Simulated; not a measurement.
# Ru2Sn8Mg2, PBEsol: a self-consistent calculation at fixed positions

Program: an electronic-structure code (development build), plane waves with its own PAW datasets. The cell is a slab in vacuum. It was generated, and needn't be a real material.

## Input

Lengths are in Å, energies in eV and positions fractional. Keys for the starting density, mixing and convergence are left out.

```yaml
crystal:
  lattice:
    - [6.727758, 0.0, 0.0]
    - [-3.519981, -6.511085, 0.0]
    - [0.0, 0.0, 21.95135684]
  atoms:
    - { symbol: Ru, position: [0.967797, 0.463788, 0.54758131] }
    - { symbol: Ru, position: [0.308264, 0.194074, 0.410146] }
    - { symbol: Sn, position: [0.481043, 0.869322, 0.3872198] }
    - { symbol: Sn, position: [0.227738, 0.409124, 0.61200569] }
    - { symbol: Sn, position: [0.874264, 0.038447, 0.47848978] }
    - { symbol: Sn, position: [0.429543, 0.156958, 0.53617767] }
    - { symbol: Sn, position: [0.729339, 0.41416, 0.42962852] }
    - { symbol: Sn, position: [0.272321, 0.482972, 0.48586847] }
    - { symbol: Sn, position: [0.200538, 0.727981, 0.59995241] }
    - { symbol: Sn, position: [0.660463, 0.629979, 0.55973121] }
    - { symbol: Mg, position: [0.103919, 0.770847, 0.47462984] }
    - { symbol: Mg, position: [0.742568, 0.153768, 0.6127802] }
kpoints:
  mp_grid: { grid: [3, 3, 1], shift: [0.0, 0.0, 0.0] }
magnetization:
  spin_polarized: false
scf:
  occupations: { method: fermi_dirac }
  lower_state_search: "off"
hamiltonian:
  pseudopotentials: { kind: paw }
  xc: pbesol
efield:
  axis: 3
  dipole_correction: true
  amplitude: -0.229
basis:
  ecutwfc: 420
```

## Result

- Free energy: -63046.5767 eV per cell, -5253.8814 eV per atom (its zero depends on the PAW datasets)
- Energy extrapolated to zero smearing: -63046.4516 eV per cell
- Valence electrons: 164
- k-points at the start of the run: 5
- Spin: not polarised

Electrons near each atom are the smooth valence density's integral over a sphere (radii in Å: Ru 1.40, Sn 1.40, Mg 1.40). The spheres may overlap, only waves up to 11 Å⁻¹ are summed, and the values aren't ionic charges.

| Atom | Electrons |
|---|---|
| Ru 1 | 15.92 |
| Ru 2 | 14.91 |
| Sn 3 | 12.06 |
| Sn 4 | 12.62 |
| Sn 5 | 12.16 |
| Sn 6 | 12.27 |
| Sn 7 | 12.25 |
| Sn 8 | 12.53 |
| Sn 9 | 12.81 |
| Sn 10 | 12.28 |
| Mg 11 | 9.12 |
| Mg 12 | 8.93 |

Long-wave Fourier components of the smooth valence density, as the integral over the cell of the density times exp(-iG·r), in electrons:

| h k l | d, Å | Re | Im |
|---|---|---|---|
| 0 0 1 | 21.951 | -144 | 8.38 |
| 0 0 2 | 10.976 | 94.3 | -12.7 |
| 0 0 3 | 7.317 | -35.6 | 11.4 |
| 0 1 0 | 6.511 | -18.8 | -12.4 |
| 0 1 1 | 6.242 | 16.7 | -3.09 |
| 0 1 -1 | 6.242 | 19.0 | 25.1 |
| 1 -1 0 | 6.035 | -16.9 | 1.37 |
| 1 0 0 | 5.918 | -3.06 | -18.0 |
| 1 -1 1 | 5.819 | 4.31 | -5.80 |
| 1 -1 -1 | 5.819 | 22.0 | 7.61 |
| 1 0 1 | 5.714 | 1.98 | 25.4 |
| 1 0 -1 | 5.714 | -1.38 | 3.36 |
| 0 1 2 | 5.600 | -11.4 | 14.9 |
| 0 1 -2 | 5.600 | -18.5 | -29.7 |

This state isn't known to be the ground state.
